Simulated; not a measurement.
# Nb4Ni4Ge4, PBE: a self-consistent calculation at fixed positions

Program: an electronic-structure code (development build), plane waves with its own PAW datasets. The cell is strained, with displaced atoms. It was generated, and needn't be a real material.

## Input

Lengths are in Å, energies in eV and positions fractional. Keys for the starting density, mixing and convergence are left out.

```yaml
crystal:
  lattice:
    - [6.235128, -0.075181, -0.027431]
    - [-0.044893, 3.675386, -0.103282]
    - [-0.03137, -0.197796, 7.183671]
  atoms:
    - { symbol: Nb, position: [0.014055, 0.324695, 0.676388] }
    - { symbol: Nb, position: [0.493225, 0.802956, 0.203721] }
    - { symbol: Nb, position: [0.509565, 0.294938, 0.833054] }
    - { symbol: Nb, position: [0.980052, 0.785238, 0.344227] }
    - { symbol: Ni, position: [0.202643, 0.240278, 0.089791] }
    - { symbol: Ni, position: [0.325401, 0.72442, 0.589505] }
    - { symbol: Ni, position: [0.677397, 0.251971, 0.403508] }
    - { symbol: Ni, position: [0.828724, 0.755111, 0.914008] }
    - { symbol: Ge, position: [0.269235, 0.274513, 0.361075] }
    - { symbol: Ge, position: [0.202363, 0.757406, 0.896538] }
    - { symbol: Ge, position: [0.796521, 0.232962, 0.117753] }
    - { symbol: Ge, position: [0.739631, 0.750599, 0.627227] }
kpoints:
  mp_grid: { grid: [3, 5, 3], shift: [0.5, 0.0, 0.5] }
magnetization:
  spin_polarized: false
scf:
  occupations: { method: fermi_dirac }
  lower_state_search: "off"
hamiltonian:
  pseudopotentials: { kind: paw }
  xc: pbe
basis:
  ecutwfc: 420
```

## Result

- Free energy: -58750.0913 eV per cell, -4895.8409 eV per atom (its zero depends on the PAW datasets)
- Energy extrapolated to zero smearing: -58749.9782 eV per cell
- Valence electrons: 180
- k-points at the start of the run: 23
- Spin: not polarised

Electrons near each atom are the smooth valence density's integral over a sphere (radii in Å: Nb 1.40, Ni 1.38, Ge 1.40). The spheres may overlap, only waves up to 11 Å⁻¹ are summed, and the values aren't ionic charges.

| Atom | Electrons |
|---|---|
| Nb 1 | 11.61 |
| Nb 2 | 11.53 |
| Nb 3 | 11.38 |
| Nb 4 | 11.59 |
| Ni 5 | 18.56 |
| Ni 6 | 18.07 |
| Ni 7 | 18.31 |
| Ni 8 | 18.39 |
| Ge 9 | 14.10 |
| Ge 10 | 13.75 |
| Ge 11 | 13.71 |
| Ge 12 | 13.87 |

Long-wave Fourier components of the smooth valence density, as the integral over the cell of the density times exp(-iG·r), in electrons:

| h k l | d, Å | Re | Im |
|---|---|---|---|
| 0 0 1 | 7.175 | 0.60 | -2.81 |
| 1 0 0 | 6.234 | 2.78 | -0.46 |
| 1 0 -1 | 4.729 | 13.3 | -5.51 |
| 1 0 1 | 4.683 | 9.83 | 1.42 |
| 0 1 0 | 3.670 | -2.69 | 0.59 |
| 0 0 2 | 3.587 | 7.64 | 3.27 |
| 0 1 -1 | 3.344 | 39.3 | 6.67 |
| 1 -1 0 | 3.197 | 2.44 | 0.11 |
| 0 1 1 | 3.196 | -28.0 | -11.6 |
| 1 1 0 | 3.129 | -2.16 | 7.52 |
| 1 0 -2 | 3.123 | 13.2 | -1.28 |
| 2 0 0 | 3.117 | -43.9 | 5.40 |
| 1 0 2 | 3.096 | -5.56 | -0.81 |
| 1 -1 1 | 2.969 | 16.1 | -5.73 |

This state isn't known to be the ground state. Spin polarisation was switched off, and a magnetic state may lie much lower.
